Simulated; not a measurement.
# SbF6Na, PBE: a self-consistent calculation at fixed positions

Program: an electronic-structure code (development build), plane waves with its own PAW datasets. The cell is disordered. It was generated, and needn't be a real material.

## Input

Lengths are in Å, energies in eV and positions fractional. Keys for the starting density, mixing and convergence are left out.

```yaml
crystal:
  lattice:
    - [5.38881, 0.293138, 0.408986]
    - [-0.547084, 4.903696, -0.930125]
    - [0.238432, 0.400098, 5.82818]
  atoms:
    - { symbol: Sb, position: [0.006925, 0.791647, 0.725074] }
    - { symbol: F, position: [0.17181, 0.329747, 0.89888] }
    - { symbol: F, position: [0.29015, 0.222286, 0.533679] }
    - { symbol: F, position: [0.482039, 0.601221, 0.772145] }
    - { symbol: F, position: [0.452106, 0.034533, 0.875783] }
    - { symbol: F, position: [0.030243, 0.396491, 0.329704] }
    - { symbol: F, position: [0.761628, 0.327274, 0.889321] }
    - { symbol: Na, position: [0.575276, 0.753045, 0.27618] }
kpoints:
  mp_grid: { grid: [4, 4, 3], shift: [0.0, 0.5, 0.5] }
magnetization:
  spin_polarized: false
scf:
  occupations: { method: fermi_dirac }
  lower_state_search: "off"
hamiltonian:
  pseudopotentials: { kind: paw }
  xc: pbe
basis:
  ecutwfc: 420
```

## Result

- Free energy: -12809.7528 eV per cell, -1601.2191 eV per atom (its zero depends on the PAW datasets)
- Energy extrapolated to zero smearing: -12809.6320 eV per cell
- Valence electrons: 66
- k-points at the start of the run: 24
- Spin: not polarised

Electrons near each atom are the smooth valence density's integral over a sphere (radii in Å: Sb 1.40, F 0.96, Na 1.40). The spheres may overlap, only waves up to 11 Å⁻¹ are summed, and the values aren't ionic charges.

| Atom | Electrons |
|---|---|
| Sb 1 | 12.29 |
| F 2 | 6.43 |
| F 3 | 6.47 |
| F 4 | 6.48 |
| F 5 | 6.46 |
| F 6 | 6.48 |
| F 7 | 6.47 |
| Na 8 | 8.02 |

Long-wave Fourier components of the smooth valence density, as its integral over the cell times exp(-iG·r), in electrons:

| h k l | d, Å | Re | Im |
|---|---|---|---|
| 0 0 1 | 5.766 | 3.14 | 19.2 |
| 1 0 0 | 5.365 | 0.49 | -6.51 |
| 0 1 0 | 4.976 | -6.03 | -0.64 |
| 1 0 1 | 4.168 | 0.76 | 7.90 |
| 0 1 -1 | 4.002 | 0.79 | -6.76 |
| 1 -1 0 | 3.754 | 3.56 | 2.27 |
| 1 0 -1 | 3.725 | -9.15 | 2.07 |
| 0 1 1 | 3.569 | -0.71 | -1.02 |
| 1 1 0 | 3.551 | -13.2 | -5.76 |
| 1 -1 1 | 3.415 | 7.65 | 4.09 |
| 1 1 -1 | 3.034 | 15.1 | -12.0 |
| 1 1 1 | 3.013 | -7.53 | 6.97 |
| 1 -1 -1 | 2.932 | -22.9 | -1.16 |
| 0 0 2 | 2.883 | -14.7 | 18.7 |

This state isn't known to be the ground state.
